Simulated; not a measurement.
# Ga4Eu2H2, a composed functional: a self-consistent calculation at fixed positions

Program: an electronic-structure code (development build), plane waves with its own PAW datasets. The cell is a known structure type with other elements put in, at an estimated volume. It was generated, and needn't be a real material.

## Input

Lengths are in Å, energies in eV and positions fractional. Keys for the starting density, mixing and convergence are left out.

```yaml
crystal:
  lattice:
    - [6.956901, 0.0, 0.0]
    - [0.0, 4.24288, 0.0]
    - [-1.672619, 0.0, 4.776238]
  atoms:
    - { symbol: Ga, position: [0.571, 0.75, 0.755] }
    - { symbol: Ga, position: [0.429, 0.25, 0.245] }
    - { symbol: Eu, position: [0.1918, 0.75, 0.331] }
    - { symbol: Eu, position: [0.8082, 0.25, 0.669] }
    - { symbol: Ga, position: [0.058, 0.75, 0.771] }
    - { symbol: Ga, position: [0.942, 0.25, 0.229] }
    - { symbol: H, position: [0.582, 0.75, 0.988] }
    - { symbol: H, position: [0.418, 0.25, 0.012] }
kpoints:
  mp_grid: { grid: [3, 4, 4], shift: [0.5, 0.5, 0.0] }
magnetization:
  spin_polarized: false
scf:
  occupations: { method: methfessel_paxton, width: 0.046 }
  lower_state_search: "off"
hamiltonian:
  pseudopotentials: { kind: paw }
  xc: { exchange: { rpw86: 0.33, pbe: 0.67 }, correlation: pbe }
basis:
  ecutwfc: 420
```

## Result

- Free energy: -32756.2964 eV per cell, -4094.5371 eV per atom (its zero depends on the PAW datasets)
- Energy extrapolated to zero smearing: -32756.2971 eV per cell
- Valence electrons: 88
- k-points at the start of the run: 14
- Spin: not polarised

Electrons near each atom are the smooth valence density's integral over a sphere (radii in Å: Ga 1.40, Eu 1.40, H 0.66). The spheres may overlap, only waves up to 11 Å⁻¹ are summed, and the values aren't ionic charges.

| Atom | Electrons |
|---|---|
| Ga 1 | 12.60 |
| Ga 2 | 12.60 |
| Eu 3 | 15.08 |
| Eu 4 | 15.08 |
| Ga 5 | 12.19 |
| Ga 6 | 12.19 |
| H 7 | 0.98 |
| H 8 | 0.98 |

Long-wave Fourier components of the smooth valence density, as its integral over the cell times exp(-iG·r), in electrons:

| h k l | d, Å | Re | Im |
|---|---|---|---|
| 1 0 0 | 6.566 | 9.79 | 0.00 |
| 0 0 1 | 4.776 | -7.56 | 0.00 |
| 1 0 -1 | 4.665 | 19.0 | 0.00 |
| 1 1 0 | 3.564 | 18.2 | 0.00 |
| 1 -1 0 | 3.564 | -18.2 | 0.00 |
| 1 0 1 | 3.369 | -22.0 | 0.00 |
| 2 0 0 | 3.283 | 11.7 | 0.00 |
| 2 0 -1 | 3.254 | -4.85 | 0.00 |
| 0 1 1 | 3.172 | -19.7 | 0.00 |
| 0 1 -1 | 3.172 | 19.7 | 0.00 |
| 1 1 -1 | 3.139 | -15.0 | 0.00 |
| 1 -1 -1 | 3.139 | 15.0 | 0.00 |
| 1 1 1 | 2.638 | -2.88 | 0.00 |
| 1 -1 1 | 2.638 | 2.88 | 0.00 |

This state isn't known to be the ground state.
